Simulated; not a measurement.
# Mo6S8, a composed functional: a self-consistent calculation at fixed positions

Program: an electronic-structure code (development build), plane waves with its own PAW datasets. The cell matches entry 1539033 of the Crystallography Open Database, at 1.034 times its volume per atom.

## Input

Lengths are in Å, energies in eV and positions fractional. Keys for the starting density, mixing and convergence are left out.

```yaml
crystal:
  lattice:
    - [4.65152268, 2.68555662, 3.66729082]
    - [-4.65152268, 2.68555662, 3.66729082]
    - [0.0, -5.37111324, 3.66729082]
  atoms:
    - { symbol: Mo, position: [0.2129, 0.4055, 0.5504] }
    - { symbol: Mo, position: [0.5504, 0.2129, 0.4055] }
    - { symbol: Mo, position: [0.4055, 0.5504, 0.2129] }
    - { symbol: Mo, position: [0.7871, 0.5945, 0.4496] }
    - { symbol: Mo, position: [0.4496, 0.7871, 0.5945] }
    - { symbol: Mo, position: [0.5945, 0.4496, 0.7871] }
    - { symbol: S, position: [0.21711, 0.21711, 0.21711] }
    - { symbol: S, position: [0.78289, 0.78289, 0.78289] }
    - { symbol: S, position: [0.3869, 0.1318, 0.7368] }
    - { symbol: S, position: [0.7368, 0.3869, 0.1318] }
    - { symbol: S, position: [0.1318, 0.7368, 0.3869] }
    - { symbol: S, position: [0.6131, 0.8682, 0.2632] }
    - { symbol: S, position: [0.2632, 0.6131, 0.8682] }
    - { symbol: S, position: [0.8682, 0.2632, 0.6131] }
kpoints:
  mp_grid: { grid: [3, 3, 3], shift: [0.0, 0.0, 0.0] }
magnetization:
  spin_polarized: false
scf:
  occupations: { method: cold, width: 0.2654 }
  lower_state_search: "off"
hamiltonian:
  pseudopotentials: { kind: paw }
  xc: { exchange: slater, correlation: lyp }
basis:
  ecutwfc: 420
```

## Result

- Free energy: -35606.2840 eV per cell, -2543.3060 eV per atom (its zero depends on the PAW datasets)
- Energy extrapolated to zero smearing: -35606.2842 eV per cell
- Valence electrons: 132
- k-points at the start of the run: 6
- Spin: not polarised

Electrons near each atom are the smooth valence density's integral over a sphere (radii in Å: Mo 1.40, S 1.32). The spheres may overlap, only waves up to 11 Å⁻¹ are summed, and the values aren't ionic charges.

| Atom | Electrons |
|---|---|
| Mo 1 | 12.87 |
| Mo 2 | 12.87 |
| Mo 3 | 12.87 |
| Mo 4 | 12.87 |
| Mo 5 | 12.87 |
| Mo 6 | 12.87 |
| S 7 | 5.32 |
| S 8 | 5.32 |
| S 9 | 5.45 |
| S 10 | 5.45 |
| S 11 | 5.45 |
| S 12 | 5.45 |
| S 13 | 5.45 |
| S 14 | 5.45 |

Long-wave Fourier components of the smooth valence density, as its integral over the cell times exp(-iG·r), in electrons:

| h k l | d, Å | Re | Im |
|---|---|---|---|
| 0 0 1 | 6.500 | -37.0 | 0.00 |
| 0 1 0 | 6.500 | -37.0 | 0.00 |
| 1 0 0 | 6.500 | -37.0 | 0.00 |
| 0 1 -1 | 4.652 | 6.27 | 0.00 |
| 1 0 -1 | 4.652 | 6.27 | 0.00 |
| 1 -1 0 | 4.652 | 6.27 | 0.00 |
| 0 1 1 | 4.543 | 2.24 | 0.00 |
| 1 0 1 | 4.543 | 2.24 | 0.00 |
| 1 1 0 | 4.543 | 2.24 | 0.00 |
| 1 1 -1 | 3.783 | 7.23 | 0.00 |
| 1 -1 1 | 3.783 | 7.23 | 0.00 |
| 1 -1 -1 | 3.783 | 7.23 | 0.00 |
| 1 1 1 | 3.667 | 22.1 | 0.00 |
| 0 0 2 | 3.250 | -5.90 | 0.00 |

This state isn't known to be the ground state.
